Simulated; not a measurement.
# Se4In2, PBE0: a self-consistent calculation at fixed positions

Program: an electronic-structure code (development build), plane waves with its own PAW datasets. The cell is a known structure type with other elements put in, at an estimated volume. It was generated, and needn't be a real material.

## Input

Lengths are in Å, energies in eV and positions fractional. Keys for the starting density, mixing and convergence are left out.

```yaml
crystal:
  lattice:
    - [0.0, 4.603863, 0.0]
    - [4.603863, 0.0, 0.0]
    - [2.301931, 2.301931, -8.123382]
  atoms:
    - { symbol: Se, position: [0.5, 0.0, 0.0] }
    - { symbol: Se, position: [0.0, 0.5, 0.0] }
    - { symbol: Se, position: [0.329, 0.329, 0.342] }
    - { symbol: Se, position: [0.671, 0.671, 0.658] }
    - { symbol: In, position: [0.138, 0.138, 0.724] }
    - { symbol: In, position: [0.862, 0.862, 0.276] }
kpoints:
  mp_grid: { grid: [3, 3, 1], shift: [0, 0, 0] }
magnetization:
  spin_polarized: false
scf:
  occupations: { method: fermi_dirac }
hamiltonian:
  pseudopotentials: { kind: paw }
  xc: pbe0
basis:
  ecutwfc: 420
```

## Result

The hybrid ran on the mesh above. Its free energy and density were then corrected to a 4×4×3 mesh, by adding the change that a PBE run showed between the two meshes.

- Free energy: -33081.4033 eV per cell, -5513.5672 eV per atom (its zero depends on the PAW datasets)
- Valence electrons: 90
- k-points at the start of the run: 4
- Spin: not polarised

Electrons near each atom are the smooth valence density's integral over a sphere (radii in Å: Se 1.40, In 1.40). The spheres may overlap, only waves up to 11 Å⁻¹ are summed, and the values aren't ionic charges.

| Atom | Electrons |
|---|---|
| Se 1 | 14.61 |
| Se 2 | 14.61 |
| Se 3 | 14.71 |
| Se 4 | 14.71 |
| In 5 | 11.09 |
| In 6 | 11.09 |

Long-wave Fourier components of the smooth valence density, as its integral over the cell times exp(-iG·r), in electrons:

| h k l | d, Å | Re | Im |
|---|---|---|---|
| 0 0 1 | 8.123 | 9.66 | 0.00 |
| 0 1 0 | 4.429 | -0.08 | 0.00 |
| 0 1 1 | 4.429 | -0.09 | 0.00 |
| 1 0 0 | 4.429 | -0.08 | 0.00 |
| 1 0 1 | 4.429 | -0.09 | 0.00 |
| 0 0 2 | 4.062 | -2.47 | 0.00 |
| 0 1 2 | 3.508 | 9.25 | 0.00 |
| 0 1 -1 | 3.508 | 9.33 | 0.00 |
| 1 0 2 | 3.508 | 9.25 | 0.00 |
| 1 0 -1 | 3.508 | 9.33 | 0.00 |
| 1 -1 0 | 3.255 | 15.9 | 0.00 |
| 1 1 1 | 3.255 | 16.0 | 0.00 |
| 1 1 0 | 3.022 | -36.1 | 0.00 |
| 1 -1 1 | 3.022 | -36.0 | 0.00 |

This state isn't known to be the ground state.
